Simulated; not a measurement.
# HoC2, a composed functional +U: a self-consistent calculation at fixed positions

Program: an electronic-structure code (development build), plane waves with its own PAW datasets. The cell is strained, with displaced atoms. It was generated, and needn't be a real material.

## Input

Lengths are in Å, energies in eV and positions fractional. Keys for the starting density, mixing and convergence are left out.

```yaml
crystal:
  lattice:
    - [0.00254, 3.651234, 0.002672]
    - [3.687425, 0.00254, 0.01164]
    - [1.835159, 1.824632, -3.108398]
  atoms:
    - { symbol: Ho, position: [0.042106, 0.976894, 0.008768] }
    - { symbol: C, position: [0.37718, 0.382163, 0.233507] }
    - { symbol: C, position: [0.604248, 0.575831, 0.756905] }
kpoints:
  mp_grid: { grid: [6, 6, 6], shift: [0.0, 0.5, 0.0] }
magnetization:
  spin_polarized: false
scf:
  occupations: { method: gaussian, width: 0.0156 }
hamiltonian:
  pseudopotentials: { kind: paw }
  xc: { exchange: r2scan, correlation: pbesol }
  hubbard:
    projectors: all-electron-ortho-atomic
    sites: [{ species: Ho, l: f, u_eff: 4.59 }]
basis:
  ecutwfc: 500
```

## Result

- Free energy: -11843.1153 eV per cell, -3947.7051 eV per atom (its zero depends on the PAW datasets)
- Energy extrapolated to zero smearing: -11843.1152 eV per cell
- Valence electrons: 29
- k-points at the start of the run: 108
- Spin: not polarised

Electrons near each atom are the smooth valence density's integral over a sphere (radii in Å: Ho 1.40, C 1.06). The spheres may overlap, only waves up to 11 Å⁻¹ are summed, and the values aren't ionic charges.

| Atom | Electrons |
|---|---|
| Ho 1 | 18.89 |
| C 2 | 3.88 |
| C 3 | 3.89 |

Eigenvalues of the Hubbard occupation matrices (for one spin):

- Ho 1 4f: 0.01 0.10 0.99 1.00 1.00 1.00 1.00

Long-wave Fourier components of the smooth valence density, as the integral over the cell of the density times exp(-iG·r), in electrons:

| h k l | d, Å | Re | Im |
|---|---|---|---|
| 0 1 0 | 3.182 | 9.79 | 1.49 |
| 0 1 1 | 3.165 | 10.8 | 0.75 |
| 1 0 0 | 3.152 | 9.71 | -3.87 |
| 1 0 1 | 3.148 | 9.73 | -4.70 |
| 0 0 1 | 3.115 | 13.9 | -0.76 |
| 1 1 1 | 2.596 | 15.7 | -1.22 |
| 1 -1 0 | 2.593 | 15.0 | -5.10 |
| 1 1 0 | 2.000 | 9.73 | -1.02 |
| 1 -1 1 | 1.996 | 8.64 | -4.17 |
| 1 -1 -1 | 1.990 | 8.52 | -3.20 |
| 1 1 2 | 1.989 | 8.71 | -2.19 |
| 0 2 1 | 1.844 | 9.86 | 2.48 |
| 2 0 1 | 1.826 | 8.73 | -4.27 |
| 0 1 -1 | 1.815 | 8.88 | 1.70 |

This state isn't known to be the ground state. Spin polarisation was switched off, and a magnetic state may lie much lower.
